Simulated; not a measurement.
# Zn2W2O11Sr4, r2SCAN: a self-consistent calculation at fixed positions

Program: an electronic-structure code (development build), plane waves with its own PAW datasets. The cell is a crystal's, with a point defect. It was generated, and needn't be a real material.

## Input

Lengths are in Å, energies in eV and positions fractional. Keys for the starting density, mixing and convergence are left out.

```yaml
crystal:
  lattice:
    - [-3.956876, 7.87319, 3.972193]
    - [3.901155, -0.008061, 3.932594]
    - [3.895896, 3.907506, -0.002801]
  atoms:
    - { symbol: Zn, position: [0.23686, 0.742523, 0.496402] }
    - { symbol: Zn, position: [0.732334, 0.225522, 0.513505] }
    - { symbol: W, position: [0.001656, 0.971641, 0.000871] }
    - { symbol: W, position: [0.497564, 0.479426, 0.023462] }
    - { symbol: O, position: [0.351588, 0.600534, 0.289368] }
    - { symbol: O, position: [0.868978, 0.114254, 0.237312] }
    - { symbol: O, position: [0.143365, 0.834046, 0.248638] }
    - { symbol: O, position: [0.627115, 0.358781, 0.289549] }
    - { symbol: O, position: [0.629908, 0.320828, 0.78244] }
    - { symbol: O, position: [0.383605, 0.618442, 0.706788] }
    - { symbol: O, position: [0.845238, 0.077082, 0.776187] }
    - { symbol: O, position: [0.155625, 0.418192, 0.731168] }
    - { symbol: O, position: [0.633889, 0.926303, 0.713545] }
    - { symbol: O, position: [0.381453, 0.090367, 0.264473] }
    - { symbol: O, position: [0.857893, 0.615447, 0.246765] }
    - { symbol: Sr, position: [0.120673, 0.351782, 0.2314] }
    - { symbol: Sr, position: [0.619957, 0.927814, 0.244812] }
    - { symbol: Sr, position: [0.374765, 0.140462, 0.767788] }
    - { symbol: Sr, position: [0.868331, 0.633831, 0.787403] }
kpoints:
  mp_grid: { grid: [2, 4, 4], shift: [0.5, 0.5, 0.5] }
magnetization:
  spin_polarized: false
scf:
  occupations: { method: cold, width: 0.0838 }
  lower_state_search: "off"
hamiltonian:
  pseudopotentials: { kind: paw }
  xc: r2scan
basis:
  ecutwfc: 500
```

## Result

- Free energy: -47926.6517 eV per cell, -2522.4554 eV per atom (its zero depends on the PAW datasets)
- Energy extrapolated to zero smearing: -47926.6536 eV per cell
- Valence electrons: 158
- k-points at the start of the run: 16
- Spin: not polarised

Electrons near each atom are the smooth valence density's integral over a sphere (radii in Å: Zn 1.40, W 1.40, O 0.95, Sr 1.40). The spheres may overlap, only waves up to 11 Å⁻¹ are summed, and the values aren't ionic charges.

| Atom | Electrons |
|---|---|
| Zn 1 | 13.85 |
| Zn 2 | 14.26 |
| W 3 | 12.39 |
| W 4 | 12.37 |
| O 5 | 5.73 |
| O 6 | 5.72 |
| O 7 | 5.79 |
| O 8 | 5.82 |
| O 9 | 5.76 |
| O 10 | 5.68 |
| O 11 | 5.72 |
| O 12 | 5.83 |
| O 13 | 5.89 |
| O 14 | 5.75 |
| O 15 | 5.71 |
| Sr 16 | 8.05 |
| Sr 17 | 8.17 |
| Sr 18 | 8.09 |
| Sr 19 | 8.09 |

Long-wave Fourier components of the smooth valence density, as its integral over the cell times exp(-iG·r), in electrons:

| h k l | d, Å | Re | Im |
|---|---|---|---|
| 1 0 0 | 9.124 | -6.93 | 4.39 |
| 0 1 0 | 4.741 | 1.20 | -5.32 |
| 1 0 1 | 4.719 | -0.38 | -0.50 |
| 0 1 1 | 4.707 | 4.33 | -3.60 |
| 2 0 0 | 4.562 | -7.65 | 1.34 |
| 1 -1 0 | 4.532 | -6.49 | 2.88 |
| 0 0 1 | 4.524 | -0.56 | -6.34 |
| 1 1 1 | 4.519 | -9.47 | -7.15 |
| 1 1 0 | 3.944 | 28.0 | 17.6 |
| 2 0 1 | 3.924 | 28.1 | 1.68 |
| 1 -1 -1 | 3.912 | 38.7 | -8.05 |
| 2 1 1 | 3.608 | -6.39 | -1.88 |
| 1 0 -1 | 3.607 | 9.64 | 6.11 |
| 2 -1 0 | 3.606 | 8.11 | 1.15 |

This state isn't known to be the ground state.
